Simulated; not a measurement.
# HgAs2O6, PBE: a self-consistent calculation at fixed positions

Program: an electronic-structure code (development build), plane waves with its own PAW datasets. The cell is strained, with displaced atoms. It was generated, and needn't be a real material.

## Input

Lengths are in Å, energies in eV and positions fractional. Keys for the starting density, mixing and convergence are left out.

```yaml
crystal:
  lattice:
    - [4.800818, -0.028509, -0.063736]
    - [-2.425099, 4.25971, 0.027104]
    - [-0.065511, -0.005655, 5.169519]
  atoms:
    - { symbol: Hg, position: [0.977139, 0.95103, 0.016422] }
    - { symbol: As, position: [0.329881, 0.669885, 0.536075] }
    - { symbol: As, position: [0.651447, 0.331354, 0.518099] }
    - { symbol: O, position: [0.389065, 0.025086, 0.308959] }
    - { symbol: O, position: [0.959406, 0.377302, 0.296221] }
    - { symbol: O, position: [0.56828, 0.561625, 0.291825] }
    - { symbol: O, position: [0.985859, 0.633464, 0.742848] }
    - { symbol: O, position: [0.569217, 0.967919, 0.709898] }
    - { symbol: O, position: [0.339776, 0.389316, 0.723699] }
kpoints:
  mp_grid: { grid: [4, 4, 4], shift: [0.0, 0.0, 0.5] }
magnetization:
  spin_polarized: false
scf:
  occupations: { method: fermi_dirac }
  lower_state_search: "off"
hamiltonian:
  pseudopotentials: { kind: paw }
  xc: pbe
basis:
  ecutwfc: 420
```

## Result

- Free energy: -26921.9543 eV per cell, -2991.3283 eV per atom (its zero depends on the PAW datasets)
- Energy extrapolated to zero smearing: -26921.9537 eV per cell
- Valence electrons: 86
- k-points at the start of the run: 32
- Spin: not polarised

Electrons near each atom are the smooth valence density's integral over a sphere (radii in Å: Hg 1.40, As 1.40, O 0.95). The spheres may overlap, only waves up to 11 Å⁻¹ are summed, and the values aren't ionic charges.

| Atom | Electrons |
|---|---|
| Hg 1 | 18.37 |
| As 2 | 16.50 |
| As 3 | 16.08 |
| O 4 | 5.77 |
| O 5 | 5.67 |
| O 6 | 5.73 |
| O 7 | 5.72 |
| O 8 | 5.95 |
| O 9 | 5.81 |

Long-wave Fourier components of the smooth valence density, as the integral over the cell of the density times exp(-iG·r), in electrons:

| h k l | d, Å | Re | Im |
|---|---|---|---|
| 0 0 1 | 5.168 | -15.5 | 2.95 |
| 0 1 0 | 4.245 | -2.44 | 3.80 |
| 1 -1 0 | 4.199 | -1.08 | -4.23 |
| 1 0 0 | 4.157 | -3.12 | -0.16 |
| 1 -1 -1 | 3.294 | 27.1 | 1.40 |
| 0 1 -1 | 3.284 | 26.6 | 7.13 |
| 1 0 -1 | 3.277 | 23.1 | 4.74 |
| 0 1 1 | 3.276 | 18.3 | 2.86 |
| 1 -1 1 | 3.225 | 21.2 | -4.28 |
| 1 0 1 | 3.202 | 28.9 | 0.80 |
| 0 0 2 | 2.584 | 6.41 | -4.79 |
| 1 -2 0 | 2.450 | 14.8 | -3.68 |
| 1 1 0 | 2.425 | 16.4 | 4.65 |
| 2 -1 0 | 2.400 | 18.8 | -1.92 |

This state isn't known to be the ground state.
